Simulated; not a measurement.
# Ba2CuWO6, PBE: a self-consistent calculation at fixed positions

Program: an electronic-structure code (development build), plane waves with its own PAW datasets. The cell is strained, with displaced atoms. It was generated, and needn't be a real material.

## Input

Lengths are in Å, energies in eV and positions fractional. Keys for the starting density, mixing and convergence are left out.

```yaml
crystal:
  lattice:
    - [0.120072, 5.586293, -0.049889]
    - [5.595559, 0.120072, 0.021306]
    - [2.841281, 2.8919, -4.392093]
  atoms:
    - { symbol: Ba, position: [0.756404, 0.247877, 0.514633] }
    - { symbol: Ba, position: [0.260517, 0.757139, 0.50533] }
    - { symbol: Cu, position: [0.00283, 0.007284, 0.988638] }
    - { symbol: W, position: [0.501992, 0.501382, 0.004033] }
    - { symbol: O, position: [0.249819, 0.285612, 0.99939] }
    - { symbol: O, position: [0.272757, 0.75905, 0.017538] }
    - { symbol: O, position: [0.763449, 0.732726, 0.991324] }
    - { symbol: O, position: [0.712406, 0.229177, 0.022164] }
    - { symbol: O, position: [0.28726, 0.286141, 0.422854] }
    - { symbol: O, position: [0.733355, 0.730056, 0.55365] }
kpoints:
  mp_grid: { grid: [4, 4, 4], shift: [0.0, 0.0, 0.0] }
magnetization:
  spin_polarized: false
scf:
  occupations: { method: fermi_dirac }
  lower_state_search: "off"
hamiltonian:
  pseudopotentials: { kind: paw }
  xc: pbe
basis:
  ecutwfc: 420
```

## Result

- Free energy: -32320.7707 eV per cell, -3232.0771 eV per atom (its zero depends on the PAW datasets)
- Energy extrapolated to zero smearing: -32320.7116 eV per cell
- Valence electrons: 89
- k-points at the start of the run: 36
- Spin: not polarised

Electrons near each atom are the smooth valence density's integral over a sphere (radii in Å: Ba 1.40, Cu 1.40, W 1.40, O 0.95). The spheres may overlap, only waves up to 11 Å⁻¹ are summed, and the values aren't ionic charges.

| Atom | Electrons |
|---|---|
| Ba 1 | 7.39 |
| Ba 2 | 7.40 |
| Cu 3 | 18.54 |
| W 4 | 13.75 |
| O 5 | 5.71 |
| O 6 | 5.74 |
| O 7 | 5.71 |
| O 8 | 5.76 |
| O 9 | 5.78 |
| O 10 | 5.70 |

Long-wave Fourier components of the smooth valence density, as its integral over the cell times exp(-iG·r), in electrons:

| h k l | d, Å | Re | Im |
|---|---|---|---|
| 1 0 1 | 4.745 | 1.96 | 1.39 |
| 0 1 0 | 4.730 | 4.16 | -0.39 |
| 0 1 1 | 4.695 | 2.78 | 0.66 |
| 1 0 0 | 4.668 | 2.98 | -0.13 |
| 0 0 1 | 4.377 | 26.1 | -0.08 |
| 1 1 1 | 4.038 | 24.9 | 0.97 |
| 1 -1 0 | 3.868 | 24.9 | 0.71 |
| 1 1 2 | 2.979 | 19.7 | -2.00 |
| 1 1 0 | 2.958 | 19.3 | 1.06 |
| 1 -1 1 | 2.925 | 19.4 | 1.49 |
| 1 -1 -1 | 2.873 | 19.1 | -0.89 |
| 0 2 1 | 2.796 | 18.7 | -0.24 |
| 2 0 1 | 2.791 | 18.5 | -0.58 |
| 1 0 2 | 2.605 | 11.2 | 2.71 |

This state isn't known to be the ground state.
